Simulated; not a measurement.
# Ge4Fe6Li, PBE: a self-consistent calculation at fixed positions

Program: an electronic-structure code (development build), plane waves with its own PAW datasets. The cell matches entry 7221261 of the Crystallography Open Database, at 1.004 times its volume per atom.

## Input

Lengths are in Å, energies in eV and positions fractional. Keys for the starting density, mixing and convergence are left out.

```yaml
crystal:
  lattice:
    - [0.0, 5.051602, 0.0]
    - [4.375218, -2.525801, 0.0]
    - [2.913247, 0.0, -6.561745]
  atoms:
    - { symbol: Ge, position: [0.333, 0.666, 0.5] }
    - { symbol: Ge, position: [0.667, 0.334, 0.5] }
    - { symbol: Ge, position: [0.126, 0.252, 0.878] }
    - { symbol: Ge, position: [0.874, 0.748, 0.122] }
    - { symbol: Fe, position: [0.401, 0.802, 0.191] }
    - { symbol: Fe, position: [0.599, 0.198, 0.809] }
    - { symbol: Li, position: [0.0, 0.0, 0.5] }
    - { symbol: Fe, position: [0.605, 0.71, 0.81] }
    - { symbol: Fe, position: [0.895, 0.29, 0.19] }
    - { symbol: Fe, position: [0.395, 0.29, 0.19] }
    - { symbol: Fe, position: [0.105, 0.71, 0.81] }
kpoints:
  mp_grid: { grid: [4, 5, 3], shift: [0.5, 0.0, 0.5] }
magnetization:
  spin_polarized: false
scf:
  occupations: { method: fermi_dirac }
  lower_state_search: "off"
hamiltonian:
  pseudopotentials: { kind: paw }
  xc: pbe
basis:
  ecutwfc: 420
```

## Result

- Free energy: -44260.6096 eV per cell, -4023.6918 eV per atom (its zero depends on the PAW datasets)
- Energy extrapolated to zero smearing: -44260.2134 eV per cell
- Valence electrons: 155
- k-points at the start of the run: 30
- Spin: not polarised

Electrons near each atom are the smooth valence density's integral over a sphere (radii in Å: Ge 1.40, Fe 1.40, Li 1.40). The spheres may overlap, only waves up to 11 Å⁻¹ are summed, and the values aren't ionic charges.

| Atom | Electrons |
|---|---|
| Ge 1 | 13.26 |
| Ge 2 | 13.26 |
| Ge 3 | 13.64 |
| Ge 4 | 13.64 |
| Fe 5 | 16.12 |
| Fe 6 | 16.12 |
| Li 7 | 3.16 |
| Fe 8 | 15.93 |
| Fe 9 | 15.93 |
| Fe 10 | 15.93 |
| Fe 11 | 15.93 |

Long-wave Fourier components of the smooth valence density, as the integral over the cell of the density times exp(-iG·r), in electrons:

| h k l | d, Å | Re | Im |
|---|---|---|---|
| 0 0 1 | 6.562 | 22.8 | 0.00 |
| 1 0 0 | 4.271 | -14.9 | 0.00 |
| 1 -1 0 | 4.271 | -14.9 | 0.00 |
| 0 1 1 | 4.271 | -1.73 | 0.00 |
| 0 1 0 | 3.999 | -14.0 | 0.00 |
| 1 0 1 | 3.997 | 9.01 | 0.00 |
| 1 -1 -1 | 3.997 | 9.01 | 0.00 |
| 0 0 2 | 3.281 | -30.0 | 0.00 |
| 1 0 -1 | 3.270 | 14.4 | 0.00 |
| 1 -1 1 | 3.270 | 14.4 | 0.00 |
| 0 1 2 | 3.269 | -1.44 | 0.00 |
| 0 1 -1 | 2.927 | 13.4 | 0.00 |
| 1 0 2 | 2.926 | 11.4 | 0.00 |
| 1 -1 -2 | 2.926 | 11.4 | 0.00 |

This state isn't known to be the ground state. Spin polarisation was switched off, and a magnetic state may lie much lower.
